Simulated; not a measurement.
# As4Mn4Rb4, PBE: a self-consistent calculation at fixed positions

Program: an electronic-structure code (development build), plane waves with its own PAW datasets. The cell is a slab in vacuum. It was generated, and needn't be a real material.

## Input

Lengths are in Å, energies in eV and positions fractional. Keys for the starting density, mixing and convergence are left out.

```yaml
crystal:
  lattice:
    - [4.36131, 0.0, 0.0]
    - [0.177769, 4.361301, 0.0]
    - [0.0, 0.0, 23.933906]
  atoms:
    - { symbol: As, position: [0.969839, 0.494675, 0.228497] }
    - { symbol: As, position: [0.951428, 0.505927, 0.556511] }
    - { symbol: As, position: [0.472567, 0.998972, 0.100184] }
    - { symbol: As, position: [0.464405, 0.02693, 0.431591] }
    - { symbol: Mn, position: [0.00018, 0.993182, 0.160958] }
    - { symbol: Mn, position: [0.940471, 0.002381, 0.492945] }
    - { symbol: Mn, position: [0.501459, 0.523822, 0.163299] }
    - { symbol: Mn, position: [0.46458, 0.506117, 0.491529] }
    - { symbol: Rb, position: [0.981839, 0.513492, 0.050073] }
    - { symbol: Rb, position: [0.984949, 0.504162, 0.374654] }
    - { symbol: Rb, position: [0.456684, 0.008119, 0.275361] }
    - { symbol: Rb, position: [0.422183, 0.990067, 0.609981] }
kpoints:
  mp_grid: { grid: [4, 4, 1], shift: [0.5, 0.5, 0.0] }
magnetization:
  spin_polarized: false
scf:
  occupations: { method: cold, width: 0.0103 }
  lower_state_search: "off"
hamiltonian:
  pseudopotentials: { kind: paw }
  xc: pbe
basis:
  ecutwfc: 420
```

## Result

- Free energy: -48086.4415 eV per cell, -4007.2035 eV per atom (its zero depends on the PAW datasets)
- Energy extrapolated to zero smearing: -48086.4414 eV per cell
- Valence electrons: 156
- k-points at the start of the run: 8
- Spin: not polarised

Electrons near each atom are the smooth valence density's integral over a sphere (radii in Å: As 1.40, Mn 1.40, Rb 1.40). The spheres may overlap, only waves up to 11 Å⁻¹ are summed, and the values aren't ionic charges.

| Atom | Electrons |
|---|---|
| As 1 | 14.04 |
| As 2 | 14.03 |
| As 3 | 14.08 |
| As 4 | 14.09 |
| Mn 5 | 14.19 |
| Mn 6 | 14.20 |
| Mn 7 | 14.19 |
| Mn 8 | 14.20 |
| Rb 9 | 7.51 |
| Rb 10 | 7.51 |
| Rb 11 | 7.53 |
| Rb 12 | 7.50 |

Long-wave Fourier components of the smooth valence density, as the integral over the cell of the density times exp(-iG·r), in electrons:

| h k l | d, Å | Re | Im |
|---|---|---|---|
| 0 0 1 | 23.934 | -33.7 | -63.6 |
| 0 0 2 | 11.967 | 27.4 | -41.9 |
| 0 0 3 | 7.978 | -59.5 | -6.22 |
| 0 0 4 | 5.984 | 5.20 | 12.2 |
| 0 0 5 | 4.787 | -4.42 | 1.07 |
| 0 1 0 | 4.361 | -0.04 | 1.48 |
| 1 0 0 | 4.358 | 0.01 | -0.07 |
| 0 1 1 | 4.291 | 2.50 | 2.19 |
| 0 1 -1 | 4.291 | 1.66 | 2.88 |
| 1 0 1 | 4.287 | -1.63 | -0.71 |
| 1 0 -1 | 4.287 | -0.77 | -2.26 |
| 0 1 2 | 4.098 | 9.68 | 1.30 |
| 0 1 -2 | 4.098 | 0.86 | -2.56 |
| 1 0 2 | 4.095 | -4.64 | -1.71 |

This state isn't known to be the ground state. Spin polarisation was switched off, and a magnetic state may lie much lower.
